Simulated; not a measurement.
# NbAlF6, PBE: a self-consistent calculation at fixed positions

Program: an electronic-structure code (development build), plane waves with its own PAW datasets. The cell is a known structure type with other elements put in, at an estimated volume. It was generated, and needn't be a real material.

## Input

Lengths are in Å, energies in eV and positions fractional. Keys for the starting density, mixing and convergence are left out.

```yaml
crystal:
  lattice:
    - [0.0, 5.603133, 0.0]
    - [5.603133, 0.0, 0.0]
    - [2.801566, 2.801566, -4.27451]
  atoms:
    - { symbol: Nb, position: [0.0, 0.0, 0.0] }
    - { symbol: Al, position: [0.5, 0.5, 0.0] }
    - { symbol: F, position: [0.244, 0.244, 0.0] }
    - { symbol: F, position: [0.244, 0.756, 0.0] }
    - { symbol: F, position: [0.756, 0.756, 0.0] }
    - { symbol: F, position: [0.756, 0.244, 0.0] }
    - { symbol: F, position: [0.216, 0.216, 0.568] }
    - { symbol: F, position: [0.784, 0.784, 0.432] }
kpoints:
  mp_grid: { grid: [4, 4, 4], shift: [0.0, 0.0, 0.5] }
magnetization:
  spin_polarized: false
scf:
  occupations: { method: methfessel_paxton, width: 0.0619 }
  lower_state_search: "off"
hamiltonian:
  pseudopotentials: { kind: paw }
  xc: pbe
basis:
  ecutwfc: 420
```

## Result

- Free energy: -9943.7734 eV per cell, -1242.9717 eV per atom (its zero depends on the PAW datasets)
- Energy extrapolated to zero smearing: -9943.7739 eV per cell
- Valence electrons: 58
- k-points at the start of the run: 11
- Spin: not polarised

Electrons near each atom are the smooth valence density's integral over a sphere (radii in Å: Nb 1.40, Al 1.40, F 0.96). The spheres may overlap, only waves up to 11 Å⁻¹ are summed, and the values aren't ionic charges.

| Atom | Electrons |
|---|---|
| Nb 1 | 12.53 |
| Al 2 | 2.13 |
| F 3 | 6.77 |
| F 4 | 6.77 |
| F 5 | 6.77 |
| F 6 | 6.77 |
| F 7 | 6.77 |
| F 8 | 6.77 |

Long-wave Fourier components of the smooth valence density, as its integral over the cell times exp(-iG·r), in electrons:

| h k l | d, Å | Re | Im |
|---|---|---|---|
| 0 1 1 | 4.686 | 11.7 | 0.00 |
| 1 0 1 | 4.686 | 11.7 | 0.00 |
| 0 1 0 | 4.686 | 11.7 | 0.00 |
| 1 0 0 | 4.686 | 11.7 | 0.00 |
| 0 0 1 | 4.274 | 23.6 | 0.00 |
| 1 1 1 | 3.962 | 21.6 | 0.00 |
| 1 -1 0 | 3.962 | 21.6 | 0.00 |
| 1 1 0 | 2.906 | -2.94 | 0.00 |
| 1 1 2 | 2.906 | -2.94 | 0.00 |
| 1 -1 1 | 2.906 | -2.94 | 0.00 |
| 1 -1 -1 | 2.906 | -2.94 | 0.00 |
| 0 2 1 | 2.802 | -4.02 | 0.00 |
| 2 0 1 | 2.802 | -4.02 | 0.00 |
| 0 1 2 | 2.540 | 0.22 | 0.00 |

This state isn't known to be the ground state.
